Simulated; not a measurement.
# Na4HgP3, a composed functional: a self-consistent calculation at fixed positions

Program: an electronic-structure code (development build), plane waves with its own PAW datasets. The cell is a crystal's, with a point defect. It was generated, and needn't be a real material.

## Input

Lengths are in Å, energies in eV and positions fractional. Keys for the starting density, mixing and convergence are left out.

```yaml
crystal:
  lattice:
    - [5.312432, 0.026239, -0.120704]
    - [-2.633492, 4.500133, 0.136554]
    - [-0.219592, -2.859797, 8.60339]
  atoms:
    - { symbol: Na, position: [0.173293, 0.32862, 0.587061] }
    - { symbol: Na, position: [0.766749, 0.628505, 0.394647] }
    - { symbol: Hg, position: [0.011155, 0.013542, 0.992953] }
    - { symbol: P, position: [0.112712, 0.171668, 0.272702] }
    - { symbol: P, position: [0.950687, 0.828907, 0.670547] }
    - { symbol: Na, position: [0.382145, 0.786011, 0.209113] }
    - { symbol: Na, position: [0.62706, 0.252633, 0.803799] }
    - { symbol: P, position: [0.531593, 0.089599, 0.49442] }
kpoints:
  mp_grid: { grid: [4, 4, 2], shift: [0.0, 0.0, 0.5] }
magnetization:
  spin_polarized: false
scf:
  occupations: { method: fermi_dirac, width: 0.0315 }
  lower_state_search: "off"
hamiltonian:
  pseudopotentials: { kind: paw }
  xc: { exchange: { pbe: 0.9, slater: 0.1 }, correlation: lda }
total_charge: -1
basis:
  ecutwfc: 420
```

## Result

- Free energy: -22144.0633 eV per cell, -2768.0079 eV per atom (its zero depends on the PAW datasets)
- Energy extrapolated to zero smearing: -22144.0538 eV per cell
- Valence electrons: 72
- k-points at the start of the run: 16
- Spin: not polarised

Electrons near each atom are the smooth valence density's integral over a sphere (radii in Å: Na 1.40, Hg 1.40, P 1.39). The spheres may overlap, only waves up to 11 Å⁻¹ are summed, and the values aren't ionic charges.

| Atom | Electrons |
|---|---|
| Na 1 | 8.41 |
| Na 2 | 8.44 |
| Hg 3 | 18.67 |
| P 4 | 4.43 |
| P 5 | 4.30 |
| Na 6 | 8.37 |
| Na 7 | 8.29 |
| P 8 | 4.31 |

Long-wave Fourier components of the smooth valence density, as its integral over the cell times exp(-iG·r), in electrons:

| h k l | d, Å | Re | Im |
|---|---|---|---|
| 0 0 1 | 8.643 | 2.31 | -0.83 |
| 1 -1 0 | 4.529 | 16.0 | -2.62 |
| 1 0 0 | 4.509 | 11.8 | -0.47 |
| 0 1 -1 | 4.419 | 3.96 | 0.14 |
| 1 0 -1 | 4.364 | 15.2 | -4.52 |
| 0 0 2 | 4.322 | 6.86 | 1.43 |
| 0 1 0 | 4.307 | 14.3 | -4.44 |
| 1 -1 1 | 4.221 | 11.8 | 0.86 |
| 1 -1 -1 | 3.830 | 0.73 | 0.45 |
| 1 0 1 | 3.710 | 5.00 | 1.22 |
| 0 1 -2 | 3.644 | 10.6 | -1.85 |
| 1 0 -2 | 3.480 | 35.1 | 2.79 |
| 0 1 1 | 3.463 | 33.8 | 0.16 |
| 1 -1 2 | 3.328 | 33.8 | 2.14 |

This state isn't known to be the ground state.
